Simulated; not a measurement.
# Ag6Ge3La2, r2SCAN: a self-consistent calculation at fixed positions

Program: an electronic-structure code (development build), plane waves with its own PAW datasets. The cell is a known structure type with other elements put in, then strained and with its atoms displaced. It was generated, and needn't be a real material.

## Input

Lengths are in Å, energies in eV and positions fractional. Keys for the starting density, mixing and convergence are left out.

```yaml
crystal:
  lattice:
    - [8.036532, 0.068029, -0.043742]
    - [-3.959351, 6.978895, 0.089711]
    - [-0.023546, 0.042167, 4.28404]
  atoms:
    - { symbol: Ag, position: [0.166252, 0.002933, 0.930785] }
    - { symbol: Ag, position: [0.829022, 0.805687, 0.014037] }
    - { symbol: Ag, position: [0.002228, 0.184429, 0.036988] }
    - { symbol: Ge, position: [0.356025, 0.003304, 0.552227] }
    - { symbol: Ge, position: [0.614332, 0.603483, 0.484874] }
    - { symbol: Ge, position: [0.95557, 0.373237, 0.478409] }
    - { symbol: La, position: [0.352987, 0.667447, 0.930167] }
    - { symbol: La, position: [0.631369, 0.319488, 0.900054] }
    - { symbol: Ag, position: [0.734672, 0.005683, 0.500802] }
    - { symbol: Ag, position: [0.254986, 0.279153, 0.484669] }
    - { symbol: Ag, position: [0.977806, 0.683388, 0.499785] }
kpoints:
  mp_grid: { grid: [3, 3, 4], shift: [0.0, 0.5, 0.5] }
magnetization:
  spin_polarized: false
scf:
  occupations: { method: fermi_dirac, width: 0.1276 }
  lower_state_search: "off"
hamiltonian:
  pseudopotentials: { kind: paw }
  xc: r2scan
basis:
  ecutwfc: 500
```

## Result

- Free energy: -71062.9271 eV per cell, -6460.2661 eV per atom (its zero depends on the PAW datasets)
- Energy extrapolated to zero smearing: -71062.7905 eV per cell
- Valence electrons: 178
- k-points at the start of the run: 18
- Spin: not polarised

Electrons near each atom are the smooth valence density's integral over a sphere (radii in Å: Ag 1.40, Ge 1.40, La 1.40). The spheres may overlap, only waves up to 11 Å⁻¹ are summed, and the values aren't ionic charges.

| Atom | Electrons |
|---|---|
| Ag 1 | 18.51 |
| Ag 2 | 18.29 |
| Ag 3 | 18.32 |
| Ge 4 | 13.18 |
| Ge 5 | 13.04 |
| Ge 6 | 13.05 |
| La 7 | 8.13 |
| La 8 | 8.21 |
| Ag 9 | 18.08 |
| Ag 10 | 18.14 |
| Ag 11 | 18.18 |

Long-wave Fourier components of the smooth valence density, as its integral over the cell times exp(-iG·r), in electrons:

| h k l | d, Å | Re | Im |
|---|---|---|---|
| 1 0 0 | 7.024 | 33.1 | 3.77 |
| 0 1 0 | 7.011 | 23.2 | -3.81 |
| 1 -1 0 | 6.921 | 30.8 | -3.31 |
| 0 0 1 | 4.283 | -24.7 | 7.76 |
| 1 1 0 | 4.071 | -19.0 | -13.4 |
| 2 -1 0 | 4.018 | -17.1 | 1.42 |
| 1 -2 0 | 4.011 | -19.2 | -4.14 |
| 0 1 1 | 3.688 | 16.7 | 10.9 |
| 1 -1 -1 | 3.674 | 7.15 | 5.72 |
| 1 0 1 | 3.657 | 21.4 | -10.7 |
| 1 0 -1 | 3.657 | 5.17 | 3.65 |
| 0 1 -1 | 3.624 | 21.6 | -3.99 |
| 1 -1 1 | 3.611 | 31.7 | -3.85 |
| 2 0 0 | 3.512 | -8.64 | 6.39 |

This state isn't known to be the ground state.
